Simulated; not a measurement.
# Li2K2Se2, r2SCAN: a self-consistent calculation at fixed positions

Program: an electronic-structure code (development build), plane waves with its own PAW datasets. The cell matches entry 7222979 of the Crystallography Open Database, at 1.027 times its volume per atom.

## Input

Lengths are in Å, energies in eV and positions fractional. Keys for the starting density, mixing and convergence are left out.

```yaml
crystal:
  lattice:
    - [4.557828, 0.0, 0.0]
    - [0.0, 4.557828, 0.0]
    - [0.0, 0.0, 7.30645]
  atoms:
    - { symbol: Li, position: [0.75, 0.25, 0.0] }
    - { symbol: Li, position: [0.25, 0.75, 0.0] }
    - { symbol: K, position: [0.25, 0.25, 0.6453] }
    - { symbol: K, position: [0.75, 0.75, 0.3547] }
    - { symbol: Se, position: [0.25, 0.25, 0.1996] }
    - { symbol: Se, position: [0.75, 0.75, 0.8004] }
kpoints:
  mp_grid: { grid: [4, 4, 3], shift: [0.0, 0.0, 0.0] }
magnetization:
  spin_polarized: false
scf:
  occupations: { method: gaussian, width: 0.0847 }
  lower_state_search: "off"
hamiltonian:
  pseudopotentials: { kind: paw }
  xc: r2scan
basis:
  ecutwfc: 500
```

## Result

- Free energy: -14459.8811 eV per cell, -2409.9802 eV per atom (its zero depends on the PAW datasets)
- Energy extrapolated to zero smearing: -14459.8811 eV per cell
- Valence electrons: 56
- k-points at the start of the run: 12
- Spin: not polarised

Electrons near each atom are the smooth valence density's integral over a sphere (radii in Å: Li 1.40, K 1.40, Se 1.40). The spheres may overlap, only waves up to 11 Å⁻¹ are summed, and the values aren't ionic charges.

| Atom | Electrons |
|---|---|
| Li 1 | 2.63 |
| Li 2 | 2.63 |
| K 3 | 7.83 |
| K 4 | 7.83 |
| Se 5 | 15.07 |
| Se 6 | 15.07 |

Long-wave Fourier components of the smooth valence density, as the integral over the cell of the density times exp(-iG·r), in electrons:

| h k l | d, Å | Re | Im |
|---|---|---|---|
| 0 0 1 | 7.306 | 5.05 | 0.00 |
| 0 1 1 | 3.867 | -14.5 | 0.00 |
| 0 1 -1 | 3.867 | 14.5 | 0.00 |
| 1 0 1 | 3.867 | -14.5 | 0.00 |
| 1 0 -1 | 3.867 | 14.5 | 0.00 |
| 0 0 2 | 3.653 | -18.9 | 0.00 |
| 1 1 0 | 3.223 | -29.9 | 0.00 |
| 1 -1 0 | 3.223 | 29.9 | 0.00 |
| 1 1 1 | 2.949 | 3.04 | 0.00 |
| 1 1 -1 | 2.949 | 3.04 | 0.00 |
| 1 -1 1 | 2.949 | -3.04 | 0.00 |
| 1 -1 -1 | 2.949 | -3.04 | 0.00 |
| 0 1 2 | 2.851 | -21.8 | 0.00 |
| 0 1 -2 | 2.851 | 21.8 | 0.00 |

This state isn't known to be the ground state.
